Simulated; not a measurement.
# ZnO4C4H4, PBE: a self-consistent calculation at fixed positions

Program: an electronic-structure code (development build), plane waves with its own PAW datasets. The cell matches entry 7012468 of the Crystallography Open Database, at 1.030 times its volume per atom.

## Input

Lengths are in Å, energies in eV and positions fractional. Keys for the starting density, mixing and convergence are left out.

```yaml
crystal:
  lattice:
    - [3.830626, 3.02223, 0.0]
    - [3.830626, -3.02223, 0.0]
    - [2.005096, 0.0, -5.989129]
  atoms:
    - { symbol: Zn, position: [0.9956, 0.0044, 0.0] }
    - { symbol: O, position: [0.8061, 0.2007, 0.7488] }
    - { symbol: O, position: [0.7993, 0.1939, 0.2512] }
    - { symbol: C, position: [0.392, 0.414, 0.5863] }
    - { symbol: C, position: [0.586, 0.608, 0.4137] }
    - { symbol: H, position: [0.231, 0.538, 0.6679] }
    - { symbol: H, position: [0.462, 0.769, 0.3321] }
    - { symbol: H, position: [0.299541, 0.301958, 0.50174] }
    - { symbol: H, position: [0.698042, 0.700459, 0.49826] }
    - { symbol: C, position: [0.5435, 0.1941, 0.7576] }
    - { symbol: C, position: [0.8059, 0.4565, 0.2424] }
    - { symbol: O, position: [0.4096, 0.0128, 0.9029] }
    - { symbol: O, position: [0.9872, 0.5904, 0.0971] }
kpoints:
  mp_grid: { grid: [4, 4, 3], shift: [0.5, 0.5, 0.0] }
magnetization:
  spin_polarized: false
scf:
  occupations: { method: fermi_dirac }
  lower_state_search: "off"
hamiltonian:
  pseudopotentials: { kind: paw }
  xc: pbe
basis:
  ecutwfc: 420
```

## Result

- Free energy: -6655.6339 eV per cell, -511.9718 eV per atom (its zero depends on the PAW datasets)
- Energy extrapolated to zero smearing: -6655.6339 eV per cell
- Valence electrons: 56
- k-points at the start of the run: 16
- Spin: not polarised

Electrons near each atom are the smooth valence density's integral over a sphere (radii in Å: Zn 1.40, O 0.95, C 1.06, H 0.66). The spheres may overlap, only waves up to 11 Å⁻¹ are summed, and the values aren't ionic charges.

| Atom | Electrons |
|---|---|
| Zn 1 | 11.74 |
| O 2 | 5.95 |
| O 3 | 5.95 |
| C 4 | 4.79 |
| C 5 | 4.79 |
| H 6 | 1.01 |
| H 7 | 1.01 |
| H 8 | 0.88 |
| H 9 | 0.88 |
| C 10 | 5.48 |
| C 11 | 5.48 |
| O 12 | 5.96 |
| O 13 | 5.96 |

Long-wave Fourier components of the smooth valence density, as its integral over the cell times exp(-iG·r), in electrons:

| h k l | d, Å | Re | Im |
|---|---|---|---|
| 0 0 1 | 5.989 | 11.5 | 0.00 |
| 0 1 0 | 4.646 | 5.97 | -10.2 |
| 1 0 0 | 4.646 | 5.97 | 10.2 |
| 0 1 1 | 4.096 | 21.2 | 8.74 |
| 1 0 1 | 4.096 | 21.2 | -8.74 |
| 1 1 1 | 3.664 | -4.55 | 0.00 |
| 1 1 0 | 3.632 | 10.8 | 0.00 |
| 0 1 -1 | 3.356 | 8.41 | -6.16 |
| 1 0 -1 | 3.356 | 8.41 | 6.16 |
| 1 -1 0 | 3.022 | -2.54 | -0.81 |
| 0 0 2 | 2.995 | 1.34 | 0.00 |
| 0 1 2 | 2.788 | 4.71 | 18.8 |
| 1 0 2 | 2.788 | 4.71 | -18.8 |
| 1 1 2 | 2.785 | 5.13 | 0.00 |

This state isn't known to be the ground state.
